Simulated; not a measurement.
# Pb2O2Yb6, a composed functional: a self-consistent calculation at fixed positions

Program: an electronic-structure code (development build), plane waves with its own PAW datasets. The cell is strained, with displaced atoms. It was generated, and needn't be a real material.

## Input

Lengths are in Å, energies in eV and positions fractional. Keys for the starting density, mixing and convergence are left out.

```yaml
crystal:
  lattice:
    - [4.824037, -0.019879, -4.887506]
    - [-0.02208, 4.913282, -0.002202]
    - [4.882367, -0.024282, 4.945836]
  atoms:
    - { symbol: Pb, position: [0.991827, 0.998691, 0.006558] }
    - { symbol: Pb, position: [0.497239, 0.002077, 0.495734] }
    - { symbol: O, position: [0.991465, 0.511592, 0.485157] }
    - { symbol: O, position: [0.503782, 0.497169, 0.011608] }
    - { symbol: Yb, position: [0.25378, 0.509352, 0.755967] }
    - { symbol: Yb, position: [0.747801, 0.503284, 0.248822] }
    - { symbol: Yb, position: [0.003687, 0.99778, 0.500642] }
    - { symbol: Yb, position: [0.496081, 0.990721, 0.991666] }
    - { symbol: Yb, position: [0.252618, 0.512647, 0.259729] }
    - { symbol: Yb, position: [0.764004, 0.501173, 0.760316] }
kpoints:
  mp_grid: { grid: [3, 4, 3], shift: [0.0, 0.0, 0.0] }
magnetization:
  spin_polarized: false
scf:
  occupations: { method: cold, width: 0.0175 }
  lower_state_search: "off"
hamiltonian:
  pseudopotentials: { kind: paw }
  xc: { exchange: { pbe: 0.63, rpbe: 0.37 }, correlation: pbe }
basis:
  ecutwfc: 420
```

## Result

- Free energy: -107766.5252 eV per cell, -10776.6525 eV per atom (its zero depends on the PAW datasets)
- Energy extrapolated to zero smearing: -107766.5250 eV per cell
- Valence electrons: 184
- k-points at the start of the run: 19
- Spin: not polarised

Electrons near each atom are the smooth valence density's integral over a sphere (radii in Å: Pb 1.40, O 0.95, Yb 1.40). The spheres may overlap, only waves up to 11 Å⁻¹ are summed, and the values aren't ionic charges.

| Atom | Electrons |
|---|---|
| Pb 1 | 12.16 |
| Pb 2 | 12.15 |
| O 3 | 5.65 |
| O 4 | 5.65 |
| Yb 5 | 22.09 |
| Yb 6 | 22.14 |
| Yb 7 | 22.10 |
| Yb 8 | 22.10 |
| Yb 9 | 22.11 |
| Yb 10 | 22.09 |

Long-wave Fourier components of the smooth valence density, as its integral over the cell times exp(-iG·r), in electrons:

| h k l | d, Å | Re | Im |
|---|---|---|---|
| 0 0 1 | 6.949 | 1.04 | -0.57 |
| 1 0 0 | 6.867 | 0.72 | -0.27 |
| 1 0 -1 | 4.916 | -29.6 | 1.85 |
| 0 1 0 | 4.913 | -29.5 | 5.12 |
| 1 0 1 | 4.853 | -29.1 | 3.17 |
| 0 1 -1 | 4.025 | -1.62 | -0.73 |
| 1 -1 0 | 4.007 | -2.71 | -0.80 |
| 0 1 1 | 3.998 | -0.40 | 1.83 |
| 1 1 0 | 3.985 | 1.49 | -1.22 |
| 1 1 -1 | 3.477 | -8.65 | 0.10 |
| 0 0 2 | 3.474 | -8.51 | 7.22 |
| 1 -1 -1 | 3.474 | -8.44 | 3.05 |
| 1 -1 1 | 3.468 | -8.90 | -1.82 |
| 1 1 1 | 3.437 | -8.81 | -5.25 |

This state isn't known to be the ground state.
